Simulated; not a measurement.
# Ir4Se2, PBE: a self-consistent calculation at fixed positions

Program: an electronic-structure code (development build), plane waves with its own PAW datasets. The cell is a known structure type with other elements put in, at an estimated volume. It was generated, and needn't be a real material.

## Input

Lengths are in Å, energies in eV and positions fractional. Keys for the starting density, mixing and convergence are left out.

```yaml
crystal:
  lattice:
    - [4.06774, 0.0, 0.0]
    - [0.0, 6.643975, 0.0]
    - [-1.355613, 0.0, 7.67103]
  atoms:
    - { symbol: Ir, position: [0.5, 0.0, 0.5], spin: 1, spin_axis: [0.31426, 0.0, 0.94934] }
    - { symbol: Ir, position: [0.5, 0.5, 0.5], spin: 1, spin_axis: [0.56483, 0.0, -0.82521] }
    - { symbol: Se, position: [0.25, 0.25, 0.25] }
    - { symbol: Se, position: [0.75, 0.75, 0.75] }
    - { symbol: Ir, position: [0.875, 0.375, 0.875], spin: 1, spin_axis: [0.31426, 0.0, 0.94934] }
    - { symbol: Ir, position: [0.125, 0.875, 0.125], spin: 1, spin_axis: [0.56483, 0.0, -0.82521] }
kpoints:
  mp_grid: { grid: [5, 3, 3], shift: [0.5, 0.5, 0.0] }
magnetization:
  noncollinear: true
  spin_orbit: false
scf:
  occupations: { method: fermi_dirac, width: 0.0121 }
hamiltonian:
  pseudopotentials: { kind: paw }
  xc: pbe
basis:
  ecutwfc: 420
```

## Result

- Free energy: -58663.8625 eV per cell, -9777.3104 eV per atom (its zero depends on the PAW datasets)
- Energy extrapolated to zero smearing: -58663.8589 eV per cell
- Valence electrons: 100
- k-points at the start of the run: 16
- Spin: spinor wavefunctions
- Total spin moment of the cell: about (6.7, 0.0, 0.9) μB

Electrons near each atom are the smooth valence density's integral over a sphere (radii in Å: Ir 1.40, Se 1.40). The spheres may overlap, only waves up to 11 Å⁻¹ are summed, and the values aren't ionic charges. The spin moments are the program's own, under a smooth weight round each atom that overlaps its neighbours', so an atom can show some of a neighbour's spin and they needn't add up to the total.

| Atom | Electrons | Spin moment (x, y, z), μB |
|---|---|---|
| Ir 1 | 15.39 | 1.05, 0.00, 0.15 |
| Ir 2 | 15.39 | 1.05, 0.00, 0.15 |
| Se 3 | 14.80 | 0.14, 0.00, 0.02 |
| Se 4 | 14.80 | 0.14, 0.00, 0.02 |
| Ir 5 | 15.29 | 1.32, 0.00, 0.19 |
| Ir 6 | 15.29 | 1.32, 0.00, 0.19 |

Long-wave Fourier components of the smooth valence density, as its integral over the cell times exp(-iG·r), in electrons:

| h k l | d, Å | Re | Im |
|---|---|---|---|
| 0 0 1 | 7.671 | -9.14 | 0.00 |
| 0 1 1 | 5.022 | -13.4 | -13.9 |
| 0 1 -1 | 5.022 | 13.4 | 13.9 |
| 1 0 0 | 4.006 | -7.28 | 0.00 |
| 0 0 2 | 3.836 | -0.77 | 0.00 |
| 1 0 -1 | 3.835 | 72.4 | 0.00 |
| 1 1 0 | 3.430 | -12.2 | -11.1 |
| 1 -1 0 | 3.430 | 12.2 | -11.1 |
| 0 2 0 | 3.322 | -1.18 | 21.6 |
| 0 1 2 | 3.322 | 15.2 | -15.3 |
| 0 1 -2 | 3.322 | -15.2 | 15.3 |
| 1 0 1 | 3.321 | -1.39 | 0.00 |
| 0 2 1 | 3.048 | -19.9 | 14.1 |
| 0 2 -1 | 3.048 | -19.9 | 14.1 |

This state isn't known to be the ground state.
